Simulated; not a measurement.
# Cs2Sm2Mn2Se6, PBE: a self-consistent calculation at fixed positions

Program: an electronic-structure code (development build), plane waves with its own PAW datasets. The cell is a crystal's, with a point defect. It was generated, and needn't be a real material.

## Input

Lengths are in Å, energies in eV and positions fractional. Keys for the starting density, mixing and convergence are left out.

```yaml
crystal:
  lattice:
    - [4.325323, 0.011298, -0.014737]
    - [2.141831, -8.021577, -0.046038]
    - [0.03881, -0.055233, -11.443357]
  atoms:
    - { symbol: Cs, position: [0.7073, 0.513532, 0.732271] }
    - { symbol: Cs, position: [0.20129, 0.505607, 0.26008] }
    - { symbol: Sm, position: [0.033781, 0.048231, 0.993841] }
    - { symbol: Sm, position: [0.987899, 0.962663, 0.517117] }
    - { symbol: Mn, position: [0.435073, 0.094707, 0.751485] }
    - { symbol: Se, position: [0.541692, 0.914101, 0.264193] }
    - { symbol: Se, position: [0.388024, 0.265647, 0.968248] }
    - { symbol: Se, position: [0.603466, 0.768764, 0.443225] }
    - { symbol: Se, position: [0.609857, 0.731964, 0.058584] }
    - { symbol: Se, position: [0.373865, 0.251408, 0.561275] }
    - { symbol: Se, position: [0.06718, 0.892975, 0.754645] }
    - { symbol: Mn, position: [0.963926, 0.107901, 0.244412] }
kpoints:
  mp_grid: { grid: [4, 3, 2], shift: [0.5, 0.5, 0.5] }
magnetization:
  spin_polarized: false
scf:
  occupations: { method: fermi_dirac }
  lower_state_search: "off"
hamiltonian:
  pseudopotentials: { kind: paw }
  xc: pbe
basis:
  ecutwfc: 420
```

## Result

- Free energy: -68438.9389 eV per cell, -5703.2449 eV per atom (its zero depends on the PAW datasets)
- Energy extrapolated to zero smearing: -68437.9589 eV per cell
- Valence electrons: 176
- k-points at the start of the run: 12
- Spin: not polarised

Electrons near each atom are the smooth valence density's integral over a sphere (radii in Å: Cs 1.40, Sm 1.40, Mn 1.40, Se 1.40). The spheres may overlap, only waves up to 11 Å⁻¹ are summed, and the values aren't ionic charges.

| Atom | Electrons |
|---|---|
| Cs 1 | 6.69 |
| Cs 2 | 6.69 |
| Sm 3 | 13.69 |
| Sm 4 | 13.71 |
| Mn 5 | 14.05 |
| Se 6 | 14.94 |
| Se 7 | 15.01 |
| Se 8 | 15.19 |
| Se 9 | 14.83 |
| Se 10 | 14.95 |
| Se 11 | 15.02 |
| Mn 12 | 14.06 |

Long-wave Fourier components of the smooth valence density, as its integral over the cell times exp(-iG·r), in electrons:

| h k l | d, Å | Re | Im |
|---|---|---|---|
| 0 0 1 | 11.443 | -0.77 | 0.20 |
| 0 1 0 | 8.027 | 58.5 | 0.15 |
| 0 1 1 | 6.601 | 11.9 | -7.38 |
| 0 1 -1 | 6.542 | -19.4 | -9.99 |
| 0 0 2 | 5.721 | 3.35 | -4.49 |
| 0 1 2 | 4.680 | -15.2 | -1.04 |
| 0 1 -2 | 4.638 | -5.06 | -6.33 |
| 1 0 0 | 4.182 | -16.9 | -7.15 |
| 1 1 0 | 4.171 | -13.5 | -5.89 |
| 0 2 0 | 4.013 | -6.27 | 1.05 |
| 1 0 1 | 3.933 | 18.3 | -1.37 |
| 1 1 1 | 3.930 | -13.7 | -1.56 |
| 1 0 -1 | 3.923 | -16.8 | -4.75 |
| 1 1 -1 | 3.907 | 21.4 | -13.6 |

This state isn't known to be the ground state.
